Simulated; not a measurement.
# Si2TbPd2, r2SCAN: a self-consistent calculation at fixed positions

Program: an electronic-structure code (development build), plane waves with its own PAW datasets. The cell is a known structure type with other elements put in, then strained and with its atoms displaced. It was generated, and needn't be a real material.

## Input

Lengths are in Å, energies in eV and positions fractional. Keys for the starting density, mixing and convergence are left out.

```yaml
crystal:
  lattice:
    - [0.042171, 4.077828, 0.112667]
    - [4.131726, 0.042171, -0.03406]
    - [2.129028, 1.920807, -4.99199]
  atoms:
    - { symbol: Si, position: [0.364957, 0.374595, 0.259905] }
    - { symbol: Si, position: [0.62433, 0.649287, 0.744405] }
    - { symbol: Tb, position: [0.996545, 0.007842, 0.999131] }
    - { symbol: Pd, position: [0.765053, 0.249372, 0.49689] }
    - { symbol: Pd, position: [0.242247, 0.748667, 0.496442] }
kpoints:
  mp_grid: { grid: [5, 5, 4], shift: [0.5, 0.5, 0.0] }
magnetization:
  spin_polarized: true
scf:
  occupations: { method: fermi_dirac }
hamiltonian:
  pseudopotentials: { kind: paw }
  xc: r2scan
basis:
  ecutwfc: 500
```

## Result

- Free energy: -25210.9975 eV per cell, -5042.1995 eV per atom (its zero depends on the PAW datasets)
- Energy extrapolated to zero smearing: -25210.9459 eV per cell
- Valence electrons: 63
- k-points at the start of the run: 51
- Spin: collinear
- Total spin moment of the cell: about 6.2 μB

Electrons near each atom are the smooth valence density's integral over a sphere (radii in Å: Si 1.40, Tb 1.40, Pd 1.40). The spheres may overlap, only waves up to 11 Å⁻¹ are summed, and the values aren't ionic charges. The spin moments are the program's own, from other spheres that don't overlap.

| Atom | Electrons | Spin moment, μB |
|---|---|---|
| Si 1 | 3.82 | -0.01 |
| Si 2 | 3.76 | -0.01 |
| Tb 3 | 16.66 | 6.03 |
| Pd 4 | 17.74 | 0.02 |
| Pd 5 | 17.73 | 0.02 |

Long-wave Fourier components of the smooth valence density, as the integral over the cell of the density times exp(-iG·r), in electrons:

| h k l | d, Å | Re | Im |
|---|---|---|---|
| 0 0 1 | 5.025 | -15.4 | -0.56 |
| 1 0 0 | 3.849 | 13.0 | 0.16 |
| 0 1 1 | 3.844 | 10.9 | -0.35 |
| 0 1 0 | 3.797 | 11.0 | -0.48 |
| 1 0 1 | 3.704 | 8.84 | 0.32 |
| 1 1 1 | 2.931 | -9.65 | -0.47 |
| 1 -1 0 | 2.870 | -9.62 | 1.67 |
| 1 0 -1 | 2.661 | 9.99 | 0.29 |
| 0 1 2 | 2.624 | 11.1 | -0.50 |
| 0 1 -1 | 2.580 | 11.0 | -0.61 |
| 1 1 0 | 2.563 | 30.0 | -0.60 |
| 1 -1 -1 | 2.549 | 30.0 | -0.37 |
| 1 0 2 | 2.519 | 12.1 | 0.36 |
| 0 0 2 | 2.513 | 28.4 | 0.97 |

This state isn't known to be the ground state. An open f shell has many self-consistent states, and a run often ends in a higher one.
